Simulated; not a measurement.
# Sr3O7Ti2, revPBE: a self-consistent calculation at fixed positions

Program: an electronic-structure code (development build), plane waves with its own PAW datasets. The cell is strained, with displaced atoms. It was generated, and needn't be a real material.

## Input

Lengths are in Å, energies in eV and positions fractional. Keys for the starting density, mixing and convergence are left out.

```yaml
crystal:
  lattice:
    - [0.032177, 3.849056, -0.016004]
    - [4.090355, 0.032177, 0.088999]
    - [1.828441, 1.982483, -10.19627]
  atoms:
    - { symbol: Sr, position: [0.477991, 0.456926, 0.993227], spin: 0.0 }
    - { symbol: O, position: [0.981311, 0.998508, 0.001367], spin: 0.0 }
    - { symbol: Sr, position: [0.336007, 0.302723, 0.369669], spin: 0.0 }
    - { symbol: Sr, position: [0.696278, 0.667607, 0.629695], spin: 0.0 }
    - { symbol: O, position: [0.181768, 0.176173, 0.617626], spin: 0.0 }
    - { symbol: O, position: [0.80587, 0.808132, 0.381605], spin: 0.0 }
    - { symbol: O, position: [0.630901, 0.109751, 0.802399], spin: 0.0 }
    - { symbol: O, position: [0.086278, 0.569315, 0.80899], spin: 0.0 }
    - { symbol: O, position: [0.406612, 0.903717, 0.201574], spin: 0.0 }
    - { symbol: O, position: [0.90426, 0.401154, 0.195785], spin: 0.0 }
    - { symbol: Ti, position: [0.105423, 0.112835, 0.810405], spin: 1.0 }
    - { symbol: Ti, position: [0.909163, 0.936774, 0.18586], spin: 1.0 }
kpoints:
  mp_grid: { grid: [5, 5, 2], shift: [0.0, 0.0, 0.0] }
magnetization:
  spin_polarized: true
scf:
  occupations: { method: fermi_dirac }
hamiltonian:
  pseudopotentials: { kind: paw }
  xc: revpbe
basis:
  ecutwfc: 420
```

## Result

- Free energy: -19651.9602 eV per cell, -1637.6634 eV per atom (its zero depends on the PAW datasets)
- Energy extrapolated to zero smearing: -19651.9602 eV per cell
- Valence electrons: 96
- k-points at the start of the run: 26
- Spin: collinear, with every site's spin moment under 0.01 μB

Electrons near each atom are the smooth valence density's integral over a sphere (radii in Å: Sr 1.40, O 0.95, Ti 1.40). The spheres may overlap, only waves up to 11 Å⁻¹ are summed, and the values aren't ionic charges.

| Atom | Electrons |
|---|---|
| Sr 1 | 8.06 |
| O 2 | 5.77 |
| Sr 3 | 8.08 |
| Sr 4 | 8.07 |
| O 5 | 5.65 |
| O 6 | 5.64 |
| O 7 | 5.78 |
| O 8 | 5.73 |
| O 9 | 5.75 |
| O 10 | 5.71 |
| Ti 11 | 12.12 |
| Ti 12 | 12.02 |

Long-wave Fourier components of the smooth valence density, as its integral over the cell times exp(-iG·r), in electrons:

| h k l | d, Å | Re | Im |
|---|---|---|---|
| 0 0 1 | 10.225 | 10.2 | 0.24 |
| 0 0 2 | 5.112 | -18.3 | 0.71 |
| 0 1 0 | 4.042 | 12.3 | -5.43 |
| 0 1 1 | 3.974 | 12.4 | -5.32 |
| 1 0 1 | 3.788 | 12.2 | 0.86 |
| 1 0 0 | 3.776 | 12.7 | 1.01 |
| 0 1 -1 | 3.576 | -3.26 | 0.05 |
| 0 1 2 | 3.438 | -1.99 | -0.51 |
| 0 0 3 | 3.408 | -6.45 | 0.78 |
| 1 0 2 | 3.364 | -2.39 | -2.28 |
| 1 0 -1 | 3.339 | -1.15 | -1.54 |
| 0 1 -2 | 2.958 | -13.2 | 2.71 |
| 0 1 3 | 2.829 | -12.2 | 0.75 |
| 1 1 1 | 2.825 | 21.9 | 1.09 |

This state isn't known to be the ground state.
